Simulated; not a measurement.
# O8Th2Si2, a composed functional: a self-consistent calculation at fixed positions

Program: an electronic-structure code (development build), plane waves with its own PAW datasets. The cell is strained, with displaced atoms. It was generated, and needn't be a real material.

## Input

Lengths are in Å, energies in eV and positions fractional. Keys for the starting density, mixing and convergence are left out.

```yaml
crystal:
  lattice:
    - [-3.597691, 3.583734, 3.176441]
    - [3.591155, -3.59437, 3.181085]
    - [3.562591, 3.55927, -3.188491]
  atoms:
    - { symbol: O, position: [0.519926, 0.364167, 0.161342] }
    - { symbol: O, position: [0.109482, 0.438695, 0.32405] }
    - { symbol: O, position: [0.190784, 0.344573, 0.831531] }
    - { symbol: O, position: [0.102382, 0.777596, 0.669881] }
    - { symbol: O, position: [0.224122, 0.900772, 0.340797] }
    - { symbol: O, position: [0.62313, 0.46684, 0.822996] }
    - { symbol: O, position: [0.566017, 0.876161, 0.667595] }
    - { symbol: O, position: [0.640685, 0.814201, 0.187252] }
    - { symbol: Th, position: [0.001858, 0.012626, 0.012128] }
    - { symbol: Th, position: [0.742218, 0.247614, 0.495183] }
    - { symbol: Si, position: [0.495718, 0.486709, 0.980058] }
    - { symbol: Si, position: [0.242706, 0.747084, 0.494281] }
kpoints:
  mp_grid: { grid: [4, 4, 4], shift: [0.5, 0.0, 0.5] }
magnetization:
  spin_polarized: false
scf:
  occupations: { method: gaussian, width: 0.212 }
  lower_state_search: "off"
hamiltonian:
  pseudopotentials: { kind: paw }
  xc: { exchange: rpw86, correlation: none }
basis:
  ecutwfc: 420
```

## Result

- Free energy: -32160.6610 eV per cell, -2680.0551 eV per atom (its zero depends on the PAW datasets)
- Energy extrapolated to zero smearing: -32160.6610 eV per cell
- Valence electrons: 80
- k-points at the start of the run: 32
- Spin: not polarised

Electrons near each atom are the smooth valence density's integral over a sphere (radii in Å: O 0.95, Th 1.40, Si 1.40). The spheres may overlap, only waves up to 11 Å⁻¹ are summed, and the values aren't ionic charges.

| Atom | Electrons |
|---|---|
| O 1 | 5.98 |
| O 2 | 5.97 |
| O 3 | 6.00 |
| O 4 | 5.92 |
| O 5 | 5.98 |
| O 6 | 6.07 |
| O 7 | 5.89 |
| O 8 | 5.85 |
| Th 9 | 8.39 |
| Th 10 | 8.35 |
| Si 11 | 10.41 |
| Si 12 | 9.31 |

Long-wave Fourier components of the smooth valence density, as its integral over the cell times exp(-iG·r), in electrons:

| h k l | d, Å | Re | Im |
|---|---|---|---|
| 1 -1 0 | 5.080 | 2.28 | 0.47 |
| 0 0 1 | 5.030 | -0.68 | -0.55 |
| 1 0 -1 | 4.757 | -0.85 | 0.87 |
| 0 1 -1 | 4.757 | -1.41 | -1.97 |
| 0 1 0 | 4.747 | -0.70 | 0.00 |
| 1 0 0 | 4.741 | -1.74 | -1.56 |
| 1 -1 -1 | 3.577 | 21.5 | -0.44 |
| 1 -1 1 | 3.571 | 23.0 | 1.35 |
| 1 1 -1 | 3.179 | 0.52 | -0.38 |
| 2 -1 -1 | 2.866 | -3.87 | -2.46 |
| 1 -2 1 | 2.866 | -5.82 | -2.36 |
| 1 -2 0 | 2.866 | -3.80 | 5.06 |
| 2 -1 0 | 2.862 | -5.86 | 3.30 |
| 1 0 -2 | 2.852 | -4.01 | -3.69 |

This state isn't known to be the ground state.
